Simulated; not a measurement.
# Sr2Mn2N6P6, a composed functional: a self-consistent calculation at fixed positions

Program: an electronic-structure code (development build), plane waves with its own PAW datasets. The cell is a known structure type with other elements put in, at an estimated volume. It was generated, and needn't be a real material.

## Input

Lengths are in Å, energies in eV and positions fractional. Keys for the starting density, mixing and convergence are left out.

```yaml
crystal:
  lattice:
    - [6.235067, 0.0, 0.0]
    - [-3.117533, 5.399734, 0.0]
    - [-3.117533, 1.799911, 6.770352]
  atoms:
    - { symbol: Sr, position: [0.33731, 0.66269, 0.01193] }
    - { symbol: Sr, position: [0.66269, 0.33731, 0.98807] }
    - { symbol: Mn, position: [0.06643, 0.93357, 0.19929] }
    - { symbol: Mn, position: [0.93357, 0.06643, 0.80071] }
    - { symbol: "N", position: [0.20767, 0.09463, 0.73081] }
    - { symbol: "N", position: [0.90537, 0.38223, 0.73081] }
    - { symbol: "N", position: [0.61777, 0.79233, 0.73081] }
    - { symbol: "N", position: [0.79233, 0.90537, 0.26919] }
    - { symbol: "N", position: [0.09463, 0.61777, 0.26919] }
    - { symbol: "N", position: [0.38223, 0.20767, 0.26919] }
    - { symbol: P, position: [0.2349, 0.523, 0.6079] }
    - { symbol: P, position: [0.477, 0.104, 0.6079] }
    - { symbol: P, position: [0.896, 0.7651, 0.6079] }
    - { symbol: P, position: [0.7651, 0.477, 0.3921] }
    - { symbol: P, position: [0.523, 0.896, 0.3921] }
    - { symbol: P, position: [0.104, 0.2349, 0.3921] }
kpoints:
  mp_grid: { grid: [4, 4, 3], shift: [0.5, 0.5, 0.0] }
magnetization:
  spin_polarized: false
scf:
  occupations: { method: fermi_dirac }
  lower_state_search: "off"
hamiltonian:
  pseudopotentials: { kind: paw }
  xc: { exchange: { rpbe: 0.41, pbe: 0.59 }, correlation: lyp }
basis:
  ecutwfc: 420
```

## Result

- Free energy: -21737.7544 eV per cell, -1358.6096 eV per atom (its zero depends on the PAW datasets)
- Energy extrapolated to zero smearing: -21737.5638 eV per cell
- Valence electrons: 110
- k-points at the start of the run: 24
- Spin: not polarised

Electrons near each atom are the smooth valence density's integral over a sphere (radii in Å: Sr 1.40, Mn 1.40, N 1.02, P 1.39). The spheres may overlap, only waves up to 11 Å⁻¹ are summed, and the values aren't ionic charges.

| Atom | Electrons |
|---|---|
| Sr 1 | 8.06 |
| Sr 2 | 8.06 |
| Mn 3 | 15.25 |
| Mn 4 | 15.25 |
| N 5 | 4.75 |
| N 6 | 4.74 |
| N 7 | 4.75 |
| N 8 | 4.75 |
| N 9 | 4.74 |
| N 10 | 4.75 |
| P 11 | 4.45 |
| P 12 | 4.45 |
| P 13 | 4.45 |
| P 14 | 4.45 |
| P 15 | 4.45 |
| P 16 | 4.45 |

Long-wave Fourier components of the smooth valence density, as its integral over the cell times exp(-iG·r), in electrons:

| h k l | d, Å | Re | Im |
|---|---|---|---|
| 0 0 1 | 6.770 | 2.79 | 0.00 |
| 0 1 0 | 5.218 | 18.7 | 0.00 |
| 1 0 0 | 5.218 | 18.7 | 0.00 |
| 1 -1 -1 | 5.218 | 18.7 | 0.00 |
| 0 1 1 | 4.768 | 11.1 | 0.00 |
| 1 0 -1 | 4.768 | 11.1 | 0.00 |
| 1 -1 0 | 4.768 | 11.1 | 0.00 |
| 0 1 -1 | 3.699 | -9.12 | 0.00 |
| 1 0 1 | 3.699 | -9.11 | 0.00 |
| 1 -1 -2 | 3.699 | -9.11 | 0.00 |
| 0 0 2 | 3.385 | -26.2 | 0.00 |
| 0 1 2 | 3.246 | -15.4 | 0.00 |
| 1 0 -2 | 3.246 | -15.4 | 0.00 |
| 1 -1 1 | 3.246 | -15.4 | 0.00 |

This state isn't known to be the ground state.
